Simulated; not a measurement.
# NbKO3, r2SCAN: a self-consistent calculation at fixed positions

Program: an electronic-structure code (development build), plane waves with its own PAW datasets. The cell is strained, with displaced atoms. It was generated, and needn't be a real material.

## Input

Lengths are in Å, energies in eV and positions fractional. Keys for the starting density, mixing and convergence are left out.

```yaml
crystal:
  lattice:
    - [-2.927547, 0.026602, 2.87971]
    - [0.044381, -4.01302, 0.007266]
    - [2.888391, -0.037068, 2.840712]
  atoms:
    - { symbol: Nb, position: [0.009064, 0.976433, 0.016534] }
    - { symbol: K, position: [0.501723, 0.516921, 0.523086] }
    - { symbol: O, position: [0.044371, 0.50022, 0.056022] }
    - { symbol: O, position: [0.047809, 0.976606, 0.558202] }
    - { symbol: O, position: [0.54065, 0.990002, 0.051799] }
kpoints:
  mp_grid: { grid: [5, 5, 5], shift: [0.5, 0.5, 0.5] }
magnetization:
  spin_polarized: false
scf:
  occupations: { method: fermi_dirac }
  lower_state_search: "off"
hamiltonian:
  pseudopotentials: { kind: paw }
  xc: r2scan
basis:
  ecutwfc: 500
```

## Result

- Free energy: -7817.8051 eV per cell, -1563.5610 eV per atom (its zero depends on the PAW datasets)
- Energy extrapolated to zero smearing: -7817.8051 eV per cell
- Valence electrons: 40
- k-points at the start of the run: 63
- Spin: not polarised

Electrons near each atom are the smooth valence density's integral over a sphere (radii in Å: Nb 1.40, K 1.40, O 0.95). The spheres may overlap, only waves up to 11 Å⁻¹ are summed, and the values aren't ionic charges.

| Atom | Electrons |
|---|---|
| Nb 1 | 11.88 |
| K 2 | 7.92 |
| O 3 | 5.77 |
| O 4 | 5.78 |
| O 5 | 5.75 |

Long-wave Fourier components of the smooth valence density, as the integral over the cell of the density times exp(-iG·r), in electrons:

| h k l | d, Å | Re | Im |
|---|---|---|---|
| 1 0 0 | 4.106 | 7.16 | -2.06 |
| 0 0 1 | 4.050 | 7.19 | -1.54 |
| 0 1 0 | 4.012 | 7.23 | 3.04 |
| 1 0 -1 | 2.907 | 6.74 | 0.67 |
| 1 -1 0 | 2.888 | 6.53 | -0.12 |
| 0 1 1 | 2.877 | 6.78 | 0.48 |
| 1 0 1 | 2.860 | 7.38 | 0.85 |
| 1 1 0 | 2.851 | 6.78 | 1.45 |
| 0 1 -1 | 2.825 | 6.87 | -0.28 |
| 1 -1 -1 | 2.379 | -10.1 | -1.46 |
| 1 1 1 | 2.333 | -8.16 | 6.82 |
| 1 1 -1 | 2.330 | -9.94 | -0.69 |
| 1 -1 1 | 2.325 | -7.58 | 5.78 |
| 2 0 0 | 2.053 | 15.0 | -5.57 |

This state isn't known to be the ground state.
